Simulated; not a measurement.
# Fe2Li2As2, PBE: a self-consistent calculation at fixed positions

Program: an electronic-structure code (development build), plane waves with its own PAW datasets. The cell is strained, with displaced atoms. It was generated, and needn't be a real material.

## Input

Lengths are in Å, energies in eV and positions fractional. Keys for the starting density, mixing and convergence are left out.

```yaml
crystal:
  lattice:
    - [3.790378, -0.038711, 0.009056]
    - [-0.038711, 3.835168, -0.089487]
    - [0.015227, -0.150464, 6.473799]
  atoms:
    - { symbol: Fe, position: [0.999259, 0.059766, 0.999652] }
    - { symbol: Fe, position: [0.490432, 0.475253, 0.000308] }
    - { symbol: Li, position: [0.495097, 0.022425, 0.769152] }
    - { symbol: Li, position: [0.014745, 0.497287, 0.248124] }
    - { symbol: As, position: [0.459589, 0.002857, 0.236566] }
    - { symbol: As, position: [0.973583, 0.532824, 0.754526] }
kpoints:
  mp_grid: { grid: [5, 5, 3], shift: [0.0, 0.0, 0.0] }
magnetization:
  spin_polarized: false
scf:
  occupations: { method: fermi_dirac }
  lower_state_search: "off"
hamiltonian:
  pseudopotentials: { kind: paw }
  xc: pbe
basis:
  ecutwfc: 420
```

## Result

- Free energy: -19083.7525 eV per cell, -3180.6254 eV per atom (its zero depends on the PAW datasets)
- Energy extrapolated to zero smearing: -19083.6678 eV per cell
- Valence electrons: 68
- k-points at the start of the run: 38
- Spin: not polarised

Electrons near each atom are the smooth valence density's integral over a sphere (radii in Å: Fe 1.40, Li 1.40, As 1.40). The spheres may overlap, only waves up to 11 Å⁻¹ are summed, and the values aren't ionic charges.

| Atom | Electrons |
|---|---|
| Fe 1 | 16.03 |
| Fe 2 | 16.02 |
| Li 3 | 3.22 |
| Li 4 | 3.13 |
| As 5 | 14.24 |
| As 6 | 14.18 |

Long-wave Fourier components of the smooth valence density, as its integral over the cell times exp(-iG·r), in electrons:

| h k l | d, Å | Re | Im |
|---|---|---|---|
| 0 0 1 | 6.468 | 31.5 | 0.03 |
| 0 1 0 | 3.832 | -0.52 | -4.96 |
| 1 0 0 | 3.790 | 0.22 | -1.98 |
| 0 1 -1 | 3.366 | 2.28 | 10.9 |
| 1 0 1 | 3.276 | -5.31 | 16.0 |
| 1 0 -1 | 3.264 | 3.77 | -17.7 |
| 0 0 2 | 3.234 | -0.85 | -0.74 |
| 0 1 1 | 3.231 | -1.99 | -23.2 |
| 1 -1 0 | 2.722 | -0.49 | -3.08 |
| 1 1 0 | 2.668 | -1.36 | -3.06 |
| 1 -1 1 | 2.542 | 19.9 | 2.78 |
| 0 1 -2 | 2.530 | -0.54 | -5.45 |
| 1 1 -1 | 2.492 | 20.5 | -1.42 |
| 1 -1 -1 | 2.477 | 16.9 | 2.16 |

This state isn't known to be the ground state.
